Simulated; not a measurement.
# AlB2Fe2, PBE: a self-consistent calculation at fixed positions

Program: an electronic-structure code (development build), plane waves with its own PAW datasets. The cell is strained, with displaced atoms. It was generated, and needn't be a real material.

## Input

Lengths are in Å, energies in eV and positions fractional. Keys for the starting density, mixing and convergence are left out.

```yaml
crystal:
  lattice:
    - [2.791443, 0.00518, 0.06387]
    - [1.385933, -5.687291, 0.077946]
    - [-0.062821, 0.023951, -2.913464]
  atoms:
    - { symbol: Al, position: [0.096886, 0.997893, 0.950635] }
    - { symbol: B, position: [0.24676, 0.543512, 0.981526] }
    - { symbol: B, position: [0.728058, 0.474349, 0.965583] }
    - { symbol: Fe, position: [0.39878, 0.28776, 0.55061] }
    - { symbol: Fe, position: [0.581616, 0.702092, 0.477551] }
kpoints:
  mp_grid: { grid: [7, 3, 6], shift: [0.5, 0.5, 0.5] }
magnetization:
  spin_polarized: false
scf:
  occupations: { method: fermi_dirac }
  lower_state_search: "off"
hamiltonian:
  pseudopotentials: { kind: paw }
  xc: pbe
basis:
  ecutwfc: 420
```

## Result

- Free energy: -9808.6644 eV per cell, -1961.7329 eV per atom (its zero depends on the PAW datasets)
- Energy extrapolated to zero smearing: -9808.5884 eV per cell
- Valence electrons: 41
- k-points at the start of the run: 63
- Spin: not polarised

Electrons near each atom are the smooth valence density's integral over a sphere (radii in Å: Al 1.40, B 1.15, Fe 1.40). The spheres may overlap, only waves up to 11 Å⁻¹ are summed, and the values aren't ionic charges.

| Atom | Electrons |
|---|---|
| Al 1 | 2.48 |
| B 2 | 4.19 |
| B 3 | 4.23 |
| Fe 4 | 16.46 |
| Fe 5 | 16.66 |

Long-wave Fourier components of the smooth valence density, as its integral over the cell times exp(-iG·r), in electrons:

| h k l | d, Å | Re | Im |
|---|---|---|---|
| 0 1 0 | 5.689 | -10.5 | 0.05 |
| 0 0 1 | 2.911 | -18.8 | 2.65 |
| 0 2 0 | 2.845 | -16.2 | -1.51 |
| 1 0 0 | 2.712 | -18.1 | -1.35 |
| 1 1 0 | 2.707 | -5.42 | -0.81 |
| 0 1 -1 | 2.609 | -1.34 | 0.52 |
| 0 1 1 | 2.574 | 8.00 | -0.76 |
| 1 -1 0 | 2.252 | 13.8 | 0.38 |
| 1 2 0 | 2.243 | 17.7 | 2.38 |
| 0 2 -1 | 2.051 | 17.2 | 2.15 |
| 1 1 -1 | 2.030 | 8.75 | 1.63 |
| 1 0 -1 | 2.024 | 11.4 | 1.88 |
| 0 2 1 | 2.018 | 13.1 | -0.30 |
| 1 0 1 | 1.946 | 15.0 | -0.44 |

This state isn't known to be the ground state.
